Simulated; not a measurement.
# Bi4Cu4O12, PBE +U: a self-consistent calculation at fixed positions

Program: an electronic-structure code (development build), plane waves with its own PAW datasets. The cell is a known structure type with other elements put in, at an estimated volume. It was generated, and needn't be a real material.

## Input

Lengths are in Å, energies in eV and positions fractional. Keys for the starting density, mixing and convergence are left out.

```yaml
crystal:
  lattice:
    - [2.81888443, 1.62748678, 4.67676757]
    - [-2.81888443, 4.88246033, 0.0]
    - [8.45665328, -1.62748678, -4.67676757]
  atoms:
    - { symbol: Bi, position: [0.0, 0.0, 0.0] }
    - { symbol: Bi, position: [0.5, 0.0, 0.5] }
    - { symbol: Bi, position: [0.0, 0.5, 0.5] }
    - { symbol: Bi, position: [0.5, 0.5, 0.0] }
    - { symbol: Cu, position: [0.44576, 0.77712, 0.77712], spin: 1.0 }
    - { symbol: Cu, position: [0.94576, 0.77712, 0.27712], spin: 1.0 }
    - { symbol: Cu, position: [0.44576, 0.27712, 0.27712], spin: -1.0 }
    - { symbol: Cu, position: [0.94576, 0.27712, 0.77712], spin: -1.0 }
    - { symbol: O, position: [0.13598, 0.06156, 0.26966] }
    - { symbol: O, position: [0.63598, 0.06156, 0.76966] }
    - { symbol: O, position: [0.40238, 0.47776, 0.53606] }
    - { symbol: O, position: [0.90238, 0.47776, 0.03606] }
    - { symbol: O, position: [0.19428, 0.59436, 0.32796] }
    - { symbol: O, position: [0.69428, 0.59436, 0.82796] }
    - { symbol: O, position: [0.40238, 0.09436, 0.03606] }
    - { symbol: O, position: [0.90238, 0.09436, 0.53606] }
    - { symbol: O, position: [0.19428, 0.56156, 0.82796] }
    - { symbol: O, position: [0.69428, 0.56156, 0.32796] }
    - { symbol: O, position: [0.13598, 0.97776, 0.76966] }
    - { symbol: O, position: [0.63598, 0.97776, 0.26966] }
kpoints:
  mp_grid: { grid: [3, 4, 3], shift: [0.5, 0.5, 0.0] }
magnetization:
  spin_polarized: true
scf:
  occupations: { method: fermi_dirac }
hamiltonian:
  pseudopotentials: { kind: paw }
  xc: pbe
  hubbard:
    projectors: all-electron-ortho-atomic
    sites: [{ species: Cu, l: d, u_eff: 4.96 }]
basis:
  ecutwfc: 420
```

## Result

- Free energy: -82875.8172 eV per cell, -4143.7909 eV per atom (its zero depends on the PAW datasets)
- Energy extrapolated to zero smearing: -82875.7206 eV per cell
- Valence electrons: 208
- k-points at the start of the run: 18
- Spin: collinear

Electrons near each atom are the smooth valence density's integral over a sphere (radii in Å: Bi 1.40, Cu 1.40, O 0.95). The spheres may overlap, only waves up to 11 Å⁻¹ are summed, and the values aren't ionic charges. The spin moments are the program's own, from other spheres that don't overlap.

| Atom | Electrons | Spin moment, μB |
|---|---|---|
| Bi 1 | 12.57 | 0.00 |
| Bi 2 | 12.57 | 0.00 |
| Bi 3 | 12.57 | 0.00 |
| Bi 4 | 12.57 | 0.00 |
| Cu 5 | 18.93 | 0.56 |
| Cu 6 | 18.93 | 0.56 |
| Cu 7 | 18.93 | -0.55 |
| Cu 8 | 18.93 | -0.55 |
| O 9 | 5.57 | 0.05 |
| O 10 | 5.57 | 0.05 |
| O 11 | 5.57 | 0.05 |
| O 12 | 5.57 | 0.05 |
| O 13 | 5.57 | 0.05 |
| O 14 | 5.57 | 0.05 |
| O 15 | 5.57 | -0.05 |
| O 16 | 5.57 | -0.05 |
| O 17 | 5.57 | -0.05 |
| O 18 | 5.57 | -0.05 |
| O 19 | 5.57 | -0.05 |
| O 20 | 5.57 | -0.05 |

Long-wave Fourier components of the smooth valence density, as its integral over the cell times exp(-iG·r), in electrons:

| h k l | d, Å | Re | Im |
|---|---|---|---|
| 1 1 -1 | 4.007 | -33.3 | -34.4 |
| 1 -1 1 | 4.007 | -33.3 | -34.4 |
| 0 0 2 | 4.007 | -33.3 | 34.4 |
| 1 -1 -1 | 2.849 | 63.6 | 23.7 |
| 2 0 0 | 2.849 | 63.6 | 23.7 |
| 1 1 -3 | 2.849 | 63.6 | 23.7 |
| 0 2 -2 | 2.819 | 66.5 | 0.00 |
| 1 1 1 | 2.819 | 66.5 | 0.00 |
| 1 -1 3 | 2.819 | 66.5 | 0.00 |
| 1 2 -3 | 2.414 | -15.4 | 13.7 |
| 2 1 0 | 2.414 | 15.4 | -13.7 |
| 1 -2 1 | 2.414 | 15.4 | -13.7 |
| 0 1 2 | 2.414 | -15.4 | -13.7 |
| 2 -1 2 | 2.414 | -15.4 | 13.7 |

This state isn't known to be the ground state.
